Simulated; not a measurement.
# Mg2Hf2Ba, HSE06: a self-consistent calculation at fixed positions

Program: an electronic-structure code (development build), plane waves with its own PAW datasets. The cell is a known structure type with other elements put in, then strained and with its atoms displaced. It was generated, and needn't be a real material.

## Input

Lengths are in Å, energies in eV and positions fractional. Keys for the starting density, mixing and convergence are left out.

```yaml
crystal:
  lattice:
    - [2.303298, 4.013977, -0.002195]
    - [-2.293042, 4.008056, -0.010116]
    - [0.013451, -0.01207, 7.864274]
  atoms:
    - { symbol: Mg, position: [0.317465, 0.340135, 0.597566] }
    - { symbol: Mg, position: [0.615626, 0.680325, 0.394413] }
    - { symbol: Hf, position: [0.300884, 0.390461, 0.292526] }
    - { symbol: Hf, position: [0.7284, 0.658086, 0.718402] }
    - { symbol: Ba, position: [0.988419, 0.015632, 0.011623] }
kpoints:
  mp_grid: { grid: [3, 3, 1], shift: [0, 0, 0] }
magnetization:
  spin_polarized: false
scf:
  occupations: { method: fermi_dirac, width: 0.0439 }
hamiltonian:
  pseudopotentials: { kind: paw }
  xc: hse06
basis:
  ecutwfc: 420
```

## Result

The hybrid ran on the mesh above. Its free energy and density were then corrected to a 5×5×3 mesh, by adding the change that a PBE run showed between the two meshes.

- Free energy: -41236.9471 eV per cell, -8247.3894 eV per atom (its zero depends on the PAW datasets)
- Valence electrons: 82
- k-points at the start of the run: 5
- Spin: not polarised

Electrons near each atom are the smooth valence density's integral over a sphere (radii in Å: Mg 1.40, Hf 1.40, Ba 1.40). The spheres may overlap, only waves up to 11 Å⁻¹ are summed, and the values aren't ionic charges.

| Atom | Electrons |
|---|---|
| Mg 1 | 9.41 |
| Mg 2 | 9.34 |
| Hf 3 | 23.94 |
| Hf 4 | 23.84 |
| Ba 5 | 7.43 |

Long-wave Fourier components of the smooth valence density, as its integral over the cell times exp(-iG·r), in electrons:

| h k l | d, Å | Re | Im |
|---|---|---|---|
| 0 0 1 | 7.864 | -18.0 | -0.62 |
| 1 1 0 | 4.011 | -24.0 | 4.50 |
| 1 0 0 | 3.993 | -13.2 | -0.84 |
| 0 1 0 | 3.984 | -29.2 | 4.04 |
| 0 0 2 | 3.932 | -25.8 | 1.97 |
| 1 1 -1 | 3.578 | -6.88 | 7.11 |
| 1 1 1 | 3.569 | 35.4 | -10.8 |
| 1 0 1 | 3.562 | -15.2 | 7.72 |
| 0 1 -1 | 3.560 | 35.6 | -3.92 |
| 1 0 -1 | 3.558 | 42.3 | -1.61 |
| 0 1 1 | 3.547 | -3.06 | 2.76 |
| 1 1 -2 | 2.812 | 18.2 | -6.00 |
| 0 1 -2 | 2.805 | 20.9 | -1.66 |
| 1 1 2 | 2.804 | 17.4 | 0.12 |

This state isn't known to be the ground state.
